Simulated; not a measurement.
# Ba4As4Zn2, a composed functional: a self-consistent calculation at fixed positions

Program: an electronic-structure code (development build), plane waves with its own PAW datasets. The cell matches entry 4315625 of the Crystallography Open Database, at 1.026 times its volume per atom.

## Input

Lengths are in Å, energies in eV and positions fractional. Keys for the starting density, mixing and convergence are left out.

```yaml
crystal:
  lattice:
    - [0.0, 0.0, 6.598194]
    - [6.75808, -3.46907, 3.299097]
    - [6.75808, 3.46907, -3.299097]
  atoms:
    - { symbol: Ba, position: [0.30525, 0.05533, 0.66583] }
    - { symbol: Ba, position: [0.69475, 0.94467, 0.33417] }
    - { symbol: Ba, position: [0.19475, 0.66583, 0.05533] }
    - { symbol: Ba, position: [0.80525, 0.33417, 0.94467] }
    - { symbol: As, position: [0.2974, 0.81087, 0.40567] }
    - { symbol: As, position: [0.7026, 0.18913, 0.59433] }
    - { symbol: As, position: [0.2026, 0.40567, 0.81087] }
    - { symbol: As, position: [0.7974, 0.59433, 0.18913] }
    - { symbol: Zn, position: [0.25, 0.5, 0.5] }
    - { symbol: Zn, position: [0.75, 0.5, 0.5] }
kpoints:
  mp_grid: { grid: [2, 2, 2], shift: [0, 0, 0] }
magnetization:
  spin_polarized: false
scf:
  occupations: { method: fermi_dirac, width: 0.01 }
hamiltonian:
  pseudopotentials: { kind: paw }
  xc:
    exchange: pbe
    correlation: pbe
    exx: { coeff: 0.269, omega: 0.161 }
basis:
  ecutwfc: 420
```

## Result

The hybrid ran on the mesh above. Its free energy and density were then corrected to a 4×3×3 mesh, by adding the change that a PBE run showed between the two meshes.

- Free energy: -49897.2835 eV per cell, -4989.7284 eV per atom (its zero depends on the PAW datasets)
- Valence electrons: 124
- k-points at the start of the run: 5
- Spin: not polarised

Electrons near each atom are the smooth valence density's integral over a sphere (radii in Å: Ba 1.40, As 1.40, Zn 1.40). The spheres may overlap, only waves up to 11 Å⁻¹ are summed, and the values aren't ionic charges.

| Atom | Electrons |
|---|---|
| Ba 1 | 7.35 |
| Ba 2 | 7.35 |
| Ba 3 | 7.35 |
| Ba 4 | 7.35 |
| As 5 | 14.10 |
| As 6 | 14.10 |
| As 7 | 14.10 |
| As 8 | 14.10 |
| Zn 9 | 11.26 |
| Zn 10 | 11.26 |

Long-wave Fourier components of the smooth valence density, as the integral over the cell of the density times exp(-iG·r), in electrons:

| h k l | d, Å | Re | Im |
|---|---|---|---|
| 0 1 1 | 6.758 | 28.1 | 0.00 |
| 0 0 1 | 6.172 | -27.7 | 0.00 |
| 0 1 0 | 6.172 | -27.7 | 0.00 |
| 1 0 -2 | 3.903 | -25.5 | 0.00 |
| 1 1 1 | 3.903 | -25.5 | 0.00 |
| 1 2 0 | 3.903 | 25.5 | 0.00 |
| 1 -1 -1 | 3.903 | 25.5 | 0.00 |
| 0 1 2 | 3.779 | -18.1 | 0.00 |
| 0 2 1 | 3.779 | -18.1 | 0.00 |
| 0 1 -1 | 3.469 | -32.0 | 0.00 |
| 0 2 2 | 3.379 | -37.6 | 0.00 |
| 2 1 -1 | 3.299 | 41.5 | 0.00 |
| 0 0 2 | 3.086 | 11.9 | 0.00 |
| 0 2 0 | 3.086 | 11.9 | 0.00 |

This state isn't known to be the ground state.
